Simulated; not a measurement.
# CoF6RhCa3GeO, r2SCAN: a self-consistent calculation at fixed positions

Program: an electronic-structure code (development build), plane waves with its own PAW datasets. The cell is a stack of two films. It was generated, and needn't be a real material.

## Input

Lengths are in Å, energies in eV and positions fractional. Keys for the starting density, mixing and convergence are left out.

```yaml
crystal:
  lattice:
    - [5.017209, -0.001766, -0.005854]
    - [0.00169, -4.870464, 0.029197]
    - [-0.010433, -0.054427, 8.971075]
  atoms:
    - { symbol: Co, position: [0.292071, 0.640492, 0.299244] }
    - { symbol: F, position: [0.525086, 0.315997, 0.353387] }
    - { symbol: F, position: [0.782582, 0.224156, 0.067555] }
    - { symbol: F, position: [0.602274, 0.837129, 0.229981] }
    - { symbol: F, position: [0.158181, 0.963078, 0.209688] }
    - { symbol: F, position: [0.287697, 0.486137, 0.053665] }
    - { symbol: F, position: [0.06538, 0.465739, 0.361026] }
    - { symbol: Rh, position: [0.837415, 0.124714, 0.311977] }
    - { symbol: Ca, position: [0.186379, 0.079351, 0.603922] }
    - { symbol: Ca, position: [0.635855, 0.656428, 0.575831] }
    - { symbol: Ca, position: [0.193193, 0.622327, 0.845831] }
    - { symbol: Ge, position: [0.634523, 0.100521, 0.848721] }
    - { symbol: O, position: [0.188972, 0.678599, 0.61105] }
kpoints:
  mp_grid: { grid: [4, 4, 2], shift: [0.0, 0.0, 0.5] }
magnetization:
  spin_polarized: false
scf:
  occupations: { method: fermi_dirac }
  lower_state_search: "off"
hamiltonian:
  pseudopotentials: { kind: paw }
  xc: r2scan
basis:
  ecutwfc: 500
```

## Result

- Free energy: -26741.3517 eV per cell, -2057.0271 eV per atom (its zero depends on the PAW datasets)
- Energy extrapolated to zero smearing: -26741.2329 eV per cell
- Valence electrons: 126
- k-points at the start of the run: 16
- Spin: not polarised

Electrons near each atom are the smooth valence density's integral over a sphere (radii in Å: Co 1.39, F 0.96, Rh 1.40, Ca 1.40, Ge 1.40, O 0.95). The spheres may overlap, only waves up to 11 Å⁻¹ are summed, and the values aren't ionic charges.

| Atom | Electrons |
|---|---|
| Co 1 | 18.31 |
| F 2 | 6.80 |
| F 3 | 6.64 |
| F 4 | 6.74 |
| F 5 | 6.72 |
| F 6 | 6.71 |
| F 7 | 7.02 |
| Rh 8 | 16.47 |
| Ca 9 | 8.77 |
| Ca 10 | 8.43 |
| Ca 11 | 8.70 |
| Ge 12 | 12.57 |
| O 13 | 5.76 |

Long-wave Fourier components of the smooth valence density, as its integral over the cell times exp(-iG·r), in electrons:

| h k l | d, Å | Re | Im |
|---|---|---|---|
| 0 0 1 | 8.971 | -11.0 | -27.7 |
| 1 0 0 | 5.017 | -4.04 | -10.2 |
| 0 1 0 | 4.870 | 0.06 | 0.35 |
| 0 0 2 | 4.485 | -25.9 | 16.0 |
| 1 0 -1 | 4.383 | -2.88 | 9.21 |
| 1 0 1 | 4.375 | -5.47 | 1.25 |
| 0 1 1 | 4.302 | 1.98 | -5.10 |
| 0 1 -1 | 4.259 | 6.12 | -11.0 |
| 1 1 0 | 3.496 | 29.5 | 21.2 |
| 1 -1 0 | 3.493 | -24.3 | 30.4 |
| 1 0 -2 | 3.348 | 7.84 | 7.31 |
| 1 0 2 | 3.340 | -6.20 | -0.20 |
| 0 1 2 | 3.319 | -0.53 | -11.4 |
| 0 1 -2 | 3.280 | -21.6 | -3.68 |

This state isn't known to be the ground state.
